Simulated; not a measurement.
# Be, PBE: a self-consistent calculation at fixed positions

Program: an electronic-structure code (development build), plane waves with its own PAW datasets. The cell is a known structure type with other elements put in, at an estimated volume. It was generated, and needn't be a real material.

## Input

Lengths are in Å, energies in eV and positions fractional. Keys for the starting density, mixing and convergence are left out.

```yaml
crystal:
  lattice:
    - [2.527389, 0.0, 0.0]
    - [0.0, 2.570055, 0.0]
    - [0.0, 0.0, 7.678477]
  atoms:
    - { symbol: Be, position: [0.5, 0.5, 0.5] }
kpoints:
  mp_grid: { grid: [7, 7, 3], shift: [0.5, 0.0, 0.5] }
magnetization:
  spin_polarized: false
scf:
  occupations: { method: fermi_dirac }
  lower_state_search: "off"
hamiltonian:
  pseudopotentials: { kind: paw }
  xc: pbe
basis:
  ecutwfc: 420
```

## Result

- Free energy: -90.7429 eV per cell, -90.7429 eV per atom (its zero depends on the PAW datasets)
- Energy extrapolated to zero smearing: -90.7270 eV per cell
- Valence electrons: 2
- k-points at the start of the run: 32
- Spin: not polarised

Electrons near each atom are the smooth valence density's integral over a sphere (radii in Å: Be 1.31). The spheres may overlap, only waves up to 11 Å⁻¹ are summed, and the values aren't ionic charges.

| Atom | Electrons |
|---|---|
| Be 1 | 1.23 |

Long-wave Fourier components of the smooth valence density, as its integral over the cell times exp(-iG·r), in electrons:

| h k l | d, Å | Re | Im |
|---|---|---|---|
| 0 0 1 | 7.678 | -1.61 | 0.00 |
| 0 0 2 | 3.839 | 0.89 | 0.00 |
| 0 1 0 | 2.570 | -0.11 | 0.00 |
| 0 0 3 | 2.559 | -0.37 | 0.00 |
| 1 0 0 | 2.527 | -0.05 | 0.00 |
| 0 1 1 | 2.437 | 0.09 | 0.00 |
| 0 1 -1 | 2.437 | 0.09 | 0.00 |
| 1 0 1 | 2.401 | 0.04 | 0.00 |
| 1 0 -1 | 2.401 | 0.04 | 0.00 |
| 0 1 2 | 2.136 | -0.05 | 0.00 |
| 0 1 -2 | 2.136 | -0.05 | 0.00 |
| 0 0 4 | 1.920 | 0.12 | 0.00 |
| 1 1 0 | 1.802 | -0.07 | 0.00 |
| 1 -1 0 | 1.802 | -0.07 | 0.00 |

This state isn't known to be the ground state.
